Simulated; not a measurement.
# SiTlS2, a composed functional: a self-consistent calculation at fixed positions

Program: an electronic-structure code (development build), plane waves with its own PAW datasets. The cell is a known structure type with other elements put in, at an estimated volume. It was generated, and needn't be a real material.

## Input

Lengths are in Å, energies in eV and positions fractional. Keys for the starting density, mixing and convergence are left out.

```yaml
crystal:
  lattice:
    - [0.0, -1.88942, 3.136647]
    - [0.904449, -1.658884, -3.136647]
    - [7.412497, 0.0, 0.0]
  atoms:
    - { symbol: Si, position: [0.5, 0.0, 0.5] }
    - { symbol: Tl, position: [0.0, 0.0, 0.0] }
    - { symbol: S, position: [0.77, 0.54, 0.69] }
    - { symbol: S, position: [0.23, 0.46, 0.31] }
kpoints:
  mp_grid: { grid: [4, 4, 2], shift: [0, 0, 0] }
magnetization:
  spin_polarized: false
scf:
  occupations: { method: cold, width: 0.0464 }
hamiltonian:
  pseudopotentials: { kind: paw }
  xc:
    exchange: pbe
    correlation: pbe
    exx: { coeff: 0.324, omega: 0.326 }
basis:
  ecutwfc: 420
```

## Result

The hybrid ran on the mesh above. Its free energy and density were then corrected to a 6×6×3 mesh, by adding the change that a PBE run showed between the two meshes.

- Free energy: -13891.0766 eV per cell, -3472.7691 eV per atom (its zero depends on the PAW datasets)
- Valence electrons: 29
- k-points at the start of the run: 14
- Spin: not polarised

Electrons near each atom are the smooth valence density's integral over a sphere (radii in Å: Si 1.40, Tl 1.40, S 1.32). The spheres may overlap, only waves up to 11 Å⁻¹ are summed, and the values aren't ionic charges.

| Atom | Electrons |
|---|---|
| Si 1 | 3.10 |
| Tl 2 | 11.22 |
| S 3 | 5.32 |
| S 4 | 5.32 |

Long-wave Fourier components of the smooth valence density, as its integral over the cell times exp(-iG·r), in electrons:

| h k l | d, Å | Re | Im |
|---|---|---|---|
| 0 0 1 | 7.105 | 4.44 | 0.00 |
| 0 0 2 | 3.552 | 4.66 | 0.00 |
| 1 -1 0 | 3.137 | 6.90 | 0.00 |
| 0 1 1 | 3.137 | 6.88 | 0.00 |
| 1 0 0 | 3.137 | 6.90 | 0.00 |
| 1 0 1 | 3.039 | 2.82 | 0.00 |
| 1 -1 -1 | 3.039 | 2.82 | 0.00 |
| 0 1 0 | 3.039 | 2.81 | 0.00 |
| 0 1 2 | 2.725 | 10.7 | 0.00 |
| 1 0 -1 | 2.725 | 10.7 | 0.00 |
| 1 -1 1 | 2.725 | 10.7 | 0.00 |
| 1 -1 -2 | 2.544 | 7.37 | 0.00 |
| 1 0 2 | 2.544 | 7.37 | 0.00 |
| 0 1 -1 | 2.544 | 7.37 | 0.00 |

This state isn't known to be the ground state.
